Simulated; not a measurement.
# TmInNi3, a composed functional: a self-consistent calculation at fixed positions

Program: an electronic-structure code (development build), plane waves with its own PAW datasets. The cell is a crystal's, with a point defect. It was generated, and needn't be a real material.

## Input

Lengths are in Å, energies in eV and positions fractional. Keys for the starting density, mixing and convergence are left out.

```yaml
crystal:
  lattice:
    - [-0.087335, 3.451583, 3.625751]
    - [3.390139, -0.094367, 3.632784]
    - [3.309593, 3.37807, -0.013821]
  atoms:
    - { symbol: Tm, position: [0.778485, 0.720897, 0.742349] }
    - { symbol: In, position: [0.979437, 0.018834, 0.985282] }
    - { symbol: Ni, position: [0.378738, 0.372412, 0.367301] }
    - { symbol: Ni, position: [0.868217, 0.379462, 0.384156] }
    - { symbol: Ni, position: [0.342344, 0.87703, 0.381055] }
kpoints:
  mp_grid: { grid: [5, 5, 5], shift: [0.5, 0.0, 0.0] }
magnetization:
  spin_polarized: false
scf:
  occupations: { method: gaussian, width: 0.0132 }
  lower_state_search: "off"
hamiltonian:
  pseudopotentials: { kind: paw }
  xc: { exchange: { slater: 0.24, b88: 0.76 }, correlation: pbe }
basis:
  ecutwfc: 420
```

## Result

- Free energy: -35896.0172 eV per cell, -7179.2034 eV per atom (its zero depends on the PAW datasets)
- Energy extrapolated to zero smearing: -35896.0155 eV per cell
- Valence electrons: 90
- k-points at the start of the run: 63
- Spin: not polarised

Electrons near each atom are the smooth valence density's integral over a sphere (radii in Å: Tm 1.40, In 1.40, Ni 1.38). The spheres may overlap, only waves up to 11 Å⁻¹ are summed, and the values aren't ionic charges.

| Atom | Electrons |
|---|---|
| Tm 1 | 21.05 |
| In 2 | 11.58 |
| Ni 3 | 17.60 |
| Ni 4 | 17.69 |
| Ni 5 | 17.65 |

Long-wave Fourier components of the smooth valence density, as its integral over the cell times exp(-iG·r), in electrons:

| h k l | d, Å | Re | Im |
|---|---|---|---|
| 0 1 0 | 4.106 | -4.86 | 6.01 |
| 1 0 0 | 4.096 | 3.46 | 7.08 |
| 0 0 1 | 3.974 | -24.4 | -12.8 |
| 1 1 1 | 3.954 | -1.27 | -7.18 |
| 1 1 0 | 3.636 | -5.47 | -14.4 |
| 1 0 1 | 3.459 | -11.6 | 18.3 |
| 0 1 1 | 3.390 | -8.45 | 10.2 |
| 0 1 -1 | 2.514 | 32.3 | 0.19 |
| 2 1 1 | 2.499 | 6.99 | 3.82 |
| 1 -1 0 | 2.483 | 7.21 | -7.42 |
| 1 0 -1 | 2.482 | 31.6 | -2.06 |
| 1 2 1 | 2.477 | 7.67 | -0.15 |
| 1 1 2 | 2.364 | 30.8 | 1.62 |
| 1 2 0 | 2.181 | 17.1 | -19.1 |

This state isn't known to be the ground state.
